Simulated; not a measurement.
# SnNiNa, a composed functional: a self-consistent calculation at fixed positions

Program: an electronic-structure code (development build), plane waves with its own PAW datasets. The cell is a known structure type with other elements put in, then strained and with its atoms displaced. It was generated, and needn't be a real material.

## Input

Lengths are in Å, energies in eV and positions fractional. Keys for the starting density, mixing and convergence are left out.

```yaml
crystal:
  lattice:
    - [0.105643, 3.129067, 3.25441]
    - [3.409524, 0.011789, 3.348264]
    - [3.323554, 3.136951, 0.097759]
  atoms:
    - { symbol: Sn, position: [0.513486, 0.477142, 0.524735] }
    - { symbol: Ni, position: [0.992526, 0.084106, 0.980777] }
    - { symbol: Na, position: [0.247388, 0.229869, 0.258013] }
kpoints:
  mp_grid: { grid: [5, 5, 5], shift: [0.5, 0.5, 0.0] }
magnetization:
  spin_polarized: false
scf:
  occupations: { method: fermi_dirac }
  lower_state_search: "off"
hamiltonian:
  pseudopotentials: { kind: paw }
  xc: { exchange: slater, correlation: pbe }
basis:
  ecutwfc: 420
```

## Result

- Free energy: -13017.6499 eV per cell, -4339.2166 eV per atom (its zero depends on the PAW datasets)
- Energy extrapolated to zero smearing: -13017.6126 eV per cell
- Valence electrons: 41
- k-points at the start of the run: 63
- Spin: not polarised

Electrons near each atom are the smooth valence density's integral over a sphere (radii in Å: Sn 1.40, Ni 1.38, Na 1.40). The spheres may overlap, only waves up to 11 Å⁻¹ are summed, and the values aren't ionic charges.

| Atom | Electrons |
|---|---|
| Sn 1 | 12.10 |
| Ni 2 | 17.12 |
| Na 3 | 8.69 |

Long-wave Fourier components of the smooth valence density, as its integral over the cell times exp(-iG·r), in electrons:

| h k l | d, Å | Re | Im |
|---|---|---|---|
| 1 1 1 | 3.806 | 3.70 | 2.80 |
| 0 1 0 | 3.787 | 4.26 | -16.1 |
| 0 0 1 | 3.662 | 4.99 | -3.83 |
| 1 0 0 | 3.650 | 5.48 | -5.59 |
| 0 1 1 | 3.309 | 14.9 | -6.27 |
| 1 1 0 | 3.248 | 14.2 | -7.02 |
| 1 0 1 | 3.127 | 15.0 | 0.58 |
| 1 2 1 | 2.389 | 19.8 | -7.70 |
| 1 1 2 | 2.280 | 22.9 | -4.03 |
| 1 -1 0 | 2.266 | 21.3 | 4.29 |
| 2 1 1 | 2.254 | 22.5 | -4.01 |
| 1 0 -1 | 2.253 | 23.2 | -0.04 |
| 0 1 -1 | 2.252 | 20.6 | -4.18 |
| 1 2 2 | 2.018 | 3.24 | -12.0 |

This state isn't known to be the ground state.
